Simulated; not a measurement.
# B2Be4O6F2, r2SCAN: a self-consistent calculation at fixed positions

Program: an electronic-structure code (development build), plane waves with its own PAW datasets. The cell is strained, with displaced atoms. It was generated, and needn't be a real material.

## Input

Lengths are in Å, energies in eV and positions fractional. Keys for the starting density, mixing and convergence are left out.

```yaml
crystal:
  lattice:
    - [4.491302, -0.012336, -0.016278]
    - [-2.256334, 3.923035, 0.065378]
    - [-2.279693, 1.43555, 8.442741]
  atoms:
    - { symbol: B, position: [0.743527, 0.263634, 0.229782] }
    - { symbol: B, position: [0.260628, 0.743, 0.762474] }
    - { symbol: Be, position: [0.42567, 0.572049, 0.30183] }
    - { symbol: Be, position: [0.07655, 0.915954, 0.175048] }
    - { symbol: Be, position: [0.557463, 0.454261, 0.672315] }
    - { symbol: Be, position: [0.912427, 0.036086, 0.83258] }
    - { symbol: O, position: [0.041254, 0.263954, 0.251062] }
    - { symbol: O, position: [0.734289, 0.54263, 0.246456] }
    - { symbol: O, position: [0.44897, 0.971322, 0.253503] }
    - { symbol: O, position: [0.935935, 0.755652, 0.756059] }
    - { symbol: O, position: [0.25129, 0.40607, 0.766327] }
    - { symbol: O, position: [0.551578, 0.062282, 0.750163] }
    - { symbol: F, position: [0.483786, 0.51186, 0.489767] }
    - { symbol: F, position: [0.986522, 0.008988, 0.988668] }
kpoints:
  mp_grid: { grid: [5, 5, 2], shift: [0.0, 0.0, 0.0] }
magnetization:
  spin_polarized: false
scf:
  occupations: { method: fermi_dirac }
  lower_state_search: "off"
hamiltonian:
  pseudopotentials: { kind: paw }
  xc: r2scan
basis:
  ecutwfc: 500
```

## Result

- Free energy: -5735.4054 eV per cell, -409.6718 eV per atom (its zero depends on the PAW datasets)
- Energy extrapolated to zero smearing: -5735.4054 eV per cell
- Valence electrons: 64
- k-points at the start of the run: 26
- Spin: not polarised

Electrons near each atom are the smooth valence density's integral over a sphere (radii in Å: B 1.15, Be 1.31, O 0.95, F 0.96). The spheres may overlap, only waves up to 11 Å⁻¹ are summed, and the values aren't ionic charges.

| Atom | Electrons |
|---|---|
| B 1 | 6.06 |
| B 2 | 4.49 |
| Be 3 | 4.34 |
| Be 4 | 4.03 |
| Be 5 | 4.24 |
| Be 6 | 6.12 |
| O 7 | 6.03 |
| O 8 | 6.04 |
| O 9 | 6.08 |
| O 10 | 5.92 |
| O 11 | 5.90 |
| O 12 | 5.99 |
| F 13 | 6.85 |
| F 14 | 6.93 |

Long-wave Fourier components of the smooth valence density, as the integral over the cell of the density times exp(-iG·r), in electrons:

| h k l | d, Å | Re | Im |
|---|---|---|---|
| 0 0 1 | 8.413 | 1.50 | -0.03 |
| 0 0 2 | 4.206 | -24.9 | 3.03 |
| 1 -1 -1 | 3.871 | 0.36 | -2.72 |
| 0 1 0 | 3.852 | 0.10 | -2.16 |
| 1 0 0 | 3.847 | -0.78 | 0.61 |
| 0 1 1 | 3.771 | 7.45 | 1.17 |
| 1 -1 0 | 3.709 | 8.49 | 0.75 |
| 1 0 -1 | 3.706 | 7.97 | -0.06 |
| 1 -1 -2 | 3.352 | 17.6 | 0.90 |
| 1 0 1 | 3.322 | 17.5 | 1.87 |
| 0 1 -1 | 3.284 | 16.4 | -2.70 |
| 0 1 2 | 3.139 | -0.24 | 2.10 |
| 1 0 -2 | 3.067 | -0.61 | -1.16 |
| 1 -1 1 | 3.058 | 0.30 | 2.21 |

This state isn't known to be the ground state.
